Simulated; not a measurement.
# NaTeTb2F11, PBE: a self-consistent calculation at fixed positions

Program: an electronic-structure code (development build), plane waves with its own PAW datasets. The cell is a known structure type with other elements put in, then strained and with its atoms displaced. It was generated, and needn't be a real material.

## Input

Lengths are in Å, energies in eV and positions fractional. Keys for the starting density, mixing and convergence are left out.

```yaml
crystal:
  lattice:
    - [4.775557, 3.60049, 0.090479]
    - [4.786971, -3.615875, 0.024806]
    - [3.520828, -0.073775, -7.35737]
  atoms:
    - { symbol: Na, position: [0.994419, 0.991733, 0.999867] }
    - { symbol: Te, position: [0.004183, 0.002753, 0.506158] }
    - { symbol: Tb, position: [0.521145, 0.507438, 0.75917] }
    - { symbol: Tb, position: [0.495414, 0.498928, 0.21355] }
    - { symbol: F, position: [0.507493, 0.498556, 0.501763] }
    - { symbol: F, position: [0.344926, 0.67149, 0.009042] }
    - { symbol: F, position: [0.660143, 0.348179, 0.985682] }
    - { symbol: F, position: [0.24934, 0.247609, 0.369372] }
    - { symbol: F, position: [0.749244, 0.762148, 0.643253] }
    - { symbol: F, position: [0.245766, 0.278449, 0.879053] }
    - { symbol: F, position: [0.748542, 0.732074, 0.111093] }
    - { symbol: F, position: [0.250743, 0.840578, 0.657585] }
    - { symbol: F, position: [0.16405, 0.783214, 0.313072] }
    - { symbol: F, position: [0.792732, 0.193819, 0.309274] }
    - { symbol: F, position: [0.819013, 0.194157, 0.688711] }
kpoints:
  mp_grid: { grid: [3, 3, 3], shift: [0.0, 0.0, 0.0] }
magnetization:
  spin_polarized: false
scf:
  occupations: { method: fermi_dirac }
  lower_state_search: "off"
hamiltonian:
  pseudopotentials: { kind: paw }
  xc: pbe
basis:
  ecutwfc: 420
```

## Result

- Free energy: -37249.3330 eV per cell, -2483.2889 eV per atom (its zero depends on the PAW datasets)
- Energy extrapolated to zero smearing: -37248.4477 eV per cell
- Valence electrons: 140
- k-points at the start of the run: 14
- Spin: not polarised

Electrons near each atom are the smooth valence density's integral over a sphere (radii in Å: Na 1.40, Te 1.40, Tb 1.40, F 0.96). The spheres may overlap, only waves up to 11 Å⁻¹ are summed, and the values aren't ionic charges.

| Atom | Electrons |
|---|---|
| Na 1 | 8.25 |
| Te 2 | 13.86 |
| Tb 3 | 17.04 |
| Tb 4 | 17.10 |
| F 5 | 6.72 |
| F 6 | 6.78 |
| F 7 | 6.78 |
| F 8 | 6.72 |
| F 9 | 6.73 |
| F 10 | 6.68 |
| F 11 | 6.70 |
| F 12 | 6.72 |
| F 13 | 6.68 |
| F 14 | 6.69 |
| F 15 | 6.72 |

Long-wave Fourier components of the smooth valence density, as its integral over the cell times exp(-iG·r), in electrons:

| h k l | d, Å | Re | Im |
|---|---|---|---|
| 0 0 1 | 7.398 | -3.97 | 1.23 |
| 1 0 0 | 5.561 | -16.5 | 2.06 |
| 0 1 0 | 5.534 | -16.2 | 0.86 |
| 0 1 1 | 5.190 | -15.0 | 2.40 |
| 1 0 1 | 5.118 | -15.9 | 0.21 |
| 1 1 1 | 4.704 | 2.19 | 0.46 |
| 1 1 0 | 4.338 | 64.7 | -3.94 |
| 1 0 -1 | 3.983 | -7.56 | 4.13 |
| 0 1 -1 | 3.931 | -13.6 | -0.58 |
| 0 0 2 | 3.699 | -4.95 | -5.91 |
| 1 1 2 | 3.682 | -9.12 | -5.07 |
| 1 -1 0 | 3.608 | 49.9 | -0.17 |
| 0 1 2 | 3.578 | 49.5 | 2.35 |
| 1 0 2 | 3.523 | 43.6 | 1.82 |

This state isn't known to be the ground state.
